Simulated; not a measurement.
# PI2, a composed functional: a self-consistent calculation at fixed positions

Program: an electronic-structure code (development build), plane waves with its own PAW datasets. The system is an isolated atom, molecule or cluster in a periodic box.

## Input

Lengths are in Å, energies in eV and positions fractional. Keys for the starting density, mixing and convergence are left out.

```yaml
crystal:
  lattice:
    - [10.626568, 0.0, 0.0]
    - [0.0, 13.398639, 0.0]
    - [0.0, 0.0, 12.011913]
  atoms:
    - { symbol: P, position: [0.489273971, 0.497943011, 0.516686955] }
    - { symbol: I, position: [0.438714006, 0.347947584, 0.388116721] }
    - { symbol: I, position: [0.561285994, 0.652052416, 0.611883279] }
kpoints:
  mp_grid: { grid: [1, 1, 1], shift: [0.0, 0.0, 0.0] }
magnetization:
  spin_polarized: true
scf:
  occupations: { method: fermi_dirac, width: 0.0119 }
hamiltonian:
  pseudopotentials: { kind: paw }
  xc: { exchange: r2scan, correlation: pbesol }
basis:
  ecutwfc: 500
```

## Result

- Free energy: -15834.3722 eV per cell, -5278.1241 eV per atom (its zero depends on the PAW datasets)
- Energy extrapolated to zero smearing: -15834.3722 eV per cell
- Valence electrons: 39
- k-points at the start of the run: 1
- Spin: collinear
- Total spin moment of the cell: about 3.0 μB

Electrons near each atom are the smooth valence density's integral over a sphere (radii in Å: P 1.39, I 1.40). The spheres may overlap, only waves up to 11 Å⁻¹ are summed, and the values aren't ionic charges. The spin moments are the program's own, from other spheres that don't overlap.

| Atom | Electrons | Spin moment, μB |
|---|---|---|
| P 1 | 4.09 | 1.03 |
| I 2 | 15.00 | 0.33 |
| I 3 | 15.04 | 0.26 |

Long-wave Fourier components of the smooth valence density, as its integral over the cell times exp(-iG·r), in electrons:

| h k l | d, Å | Re | Im |
|---|---|---|---|
| 0 1 0 | 13.399 | -23.8 | -0.08 |
| 0 0 1 | 12.012 | -29.6 | 0.46 |
| 1 0 0 | 10.627 | -34.5 | -0.32 |
| 0 1 1 | 8.944 | 1.64 | -0.35 |
| 0 1 -1 | 8.944 | 35.0 | 0.53 |
| 1 1 0 | 8.326 | 11.5 | 0.34 |
| 1 -1 0 | 8.326 | 30.7 | 0.22 |
| 1 0 1 | 7.959 | 18.7 | -0.14 |
| 1 0 -1 | 7.959 | 33.7 | 0.73 |
| 1 1 1 | 6.843 | 9.76 | 0.08 |
| 1 1 -1 | 6.843 | -28.2 | -0.74 |
| 1 -1 1 | 6.843 | -33.9 | 0.20 |
| 1 -1 -1 | 6.843 | -12.9 | -0.59 |
| 0 2 0 | 6.699 | -6.03 | 0.10 |

This state isn't known to be the ground state.
